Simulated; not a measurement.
# Lu2Ge4, r2SCAN: a self-consistent calculation at fixed positions

Program: an electronic-structure code (development build), plane waves with its own PAW datasets. The cell is a known structure type with other elements put in, then strained and with its atoms displaced. It was generated, and needn't be a real material.

## Input

Lengths are in Å, energies in eV and positions fractional. Keys for the starting density, mixing and convergence are left out.

```yaml
crystal:
  lattice:
    - [3.890484, -0.059023, -0.129417]
    - [2.061295, -7.642975, 0.005049]
    - [0.128209, 0.035146, -3.901534]
  atoms:
    - { symbol: Lu, position: [0.110635, 0.784747, 0.768839] }
    - { symbol: Lu, position: [0.924073, 0.219863, 0.21822] }
    - { symbol: Ge, position: [0.778632, 0.520673, 0.706496] }
    - { symbol: Ge, position: [0.235003, 0.51759, 0.17246] }
    - { symbol: Ge, position: [0.47732, 0.143771, 0.701735] }
    - { symbol: Ge, position: [0.538803, 0.883834, 0.265543] }
kpoints:
  mp_grid: { grid: [5, 3, 5], shift: [0.0, 0.5, 0.5] }
magnetization:
  spin_polarized: false
scf:
  occupations: { method: fermi_dirac, width: 0.0728 }
  lower_state_search: "off"
hamiltonian:
  pseudopotentials: { kind: paw }
  xc: r2scan
basis:
  ecutwfc: 500
```

## Result

- Free energy: -46701.5423 eV per cell, -7783.5904 eV per atom (its zero depends on the PAW datasets)
- Energy extrapolated to zero smearing: -46701.5231 eV per cell
- Valence electrons: 106
- k-points at the start of the run: 38
- Spin: not polarised

Electrons near each atom are the smooth valence density's integral over a sphere (radii in Å: Lu 1.40, Ge 1.40). The spheres may overlap, only waves up to 11 Å⁻¹ are summed, and the values aren't ionic charges.

| Atom | Electrons |
|---|---|
| Lu 1 | 23.08 |
| Lu 2 | 22.98 |
| Ge 3 | 13.06 |
| Ge 4 | 13.12 |
| Ge 5 | 13.05 |
| Ge 6 | 13.04 |

Long-wave Fourier components of the smooth valence density, as its integral over the cell times exp(-iG·r), in electrons:

| h k l | d, Å | Re | Im |
|---|---|---|---|
| 0 1 0 | 7.610 | 1.31 | 1.45 |
| 0 0 1 | 3.895 | 4.03 | 0.70 |
| 0 2 0 | 3.805 | -15.9 | -3.94 |
| 1 1 0 | 3.791 | 6.61 | -0.41 |
| 1 0 0 | 3.734 | 13.6 | -2.57 |
| 0 1 -1 | 3.495 | 17.8 | 2.35 |
| 0 1 1 | 3.439 | -24.9 | -1.29 |
| 1 2 0 | 3.131 | -18.6 | 2.35 |
| 1 -1 0 | 3.038 | -25.7 | 0.66 |
| 1 1 1 | 2.802 | -9.17 | 5.78 |
| 1 0 1 | 2.793 | 12.3 | -7.14 |
| 0 2 -1 | 2.749 | -7.91 | 3.32 |
| 0 2 1 | 2.695 | 3.03 | -1.22 |
| 1 1 -1 | 2.639 | 22.5 | 2.00 |

This state isn't known to be the ground state.
